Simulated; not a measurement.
# PdI2Cs2Br4, a composed functional: a self-consistent calculation at fixed positions

Program: an electronic-structure code (development build), plane waves with its own PAW datasets. The cell matches entry 1535198 of the Crystallography Open Database, at 1.012 times its volume per atom.

## Input

Lengths are in Å, energies in eV and positions fractional. Keys for the starting density, mixing and convergence are left out.

```yaml
crystal:
  lattice:
    - [-4.262435, 4.262435, 4.561522]
    - [4.262435, -4.262435, 4.561522]
    - [4.262435, 4.262435, -4.561522]
  atoms:
    - { symbol: Pd, position: [0.0, 0.0, 0.0] }
    - { symbol: I, position: [0.34815, 0.34815, 0.0] }
    - { symbol: I, position: [0.65185, 0.65185, 0.0] }
    - { symbol: Cs, position: [0.75, 0.25, 0.5] }
    - { symbol: Cs, position: [0.25, 0.75, 0.5] }
    - { symbol: Br, position: [0.20356, 0.20356, 0.40712] }
    - { symbol: Br, position: [0.20356, 0.79644, 0.0] }
    - { symbol: Br, position: [0.79644, 0.79644, 0.59288] }
    - { symbol: Br, position: [0.79644, 0.20356, 0.0] }
kpoints:
  mp_grid: { grid: [2, 2, 2], shift: [0, 0, 0] }
magnetization:
  spin_polarized: false
scf:
  occupations: { method: fermi_dirac, width: 0.0309 }
hamiltonian:
  pseudopotentials: { kind: paw }
  xc:
    exchange: hjs_pbesol
    correlation: pbesol
    exx: { coeff: 0.21, omega: 0.269 }
basis:
  ecutwfc: 420
```

## Result

The hybrid ran on the mesh above. Its free energy and density were then corrected to a 3×3×3 mesh, by adding the change that a PBEsol run showed between the two meshes.

- Free energy: -44055.8294 eV per cell, -4895.0922 eV per atom (its zero depends on the PAW datasets)
- Valence electrons: 98
- k-points at the start of the run: 4
- Spin: not polarised

Electrons near each atom are the smooth valence density's integral over a sphere (radii in Å: Pd 1.40, I 1.40, Cs 1.40, Br 1.40). The spheres may overlap, only waves up to 11 Å⁻¹ are summed, and the values aren't ionic charges.

| Atom | Electrons |
|---|---|
| Pd 1 | 17.32 |
| I 2 | 15.01 |
| I 3 | 15.01 |
| Cs 4 | 6.68 |
| Cs 5 | 6.68 |
| Br 6 | 6.09 |
| Br 7 | 6.09 |
| Br 8 | 6.09 |
| Br 9 | 6.09 |

Long-wave Fourier components of the smooth valence density, as its integral over the cell times exp(-iG·r), in electrons:

| h k l | d, Å | Re | Im |
|---|---|---|---|
| 0 1 0 | 6.229 | 5.58 | 0.00 |
| 0 1 -1 | 6.229 | 5.58 | 0.00 |
| 1 0 0 | 6.229 | 5.58 | 0.00 |
| 1 0 -1 | 6.229 | 5.58 | 0.00 |
| 0 0 1 | 6.028 | 34.0 | 0.00 |
| 1 -1 0 | 6.028 | 34.0 | 0.00 |
| 1 1 -1 | 4.561 | 14.3 | 0.00 |
| 1 -1 1 | 4.262 | 34.4 | 0.00 |
| 1 -1 -1 | 4.262 | 34.4 | 0.00 |
| 2 0 -1 | 3.637 | 14.9 | 0.00 |
| 0 2 -1 | 3.637 | 14.9 | 0.00 |
| 1 1 0 | 3.637 | 14.9 | 0.00 |
| 1 1 -2 | 3.637 | 14.9 | 0.00 |
| 0 1 1 | 3.518 | -3.86 | 0.00 |

This state isn't known to be the ground state.
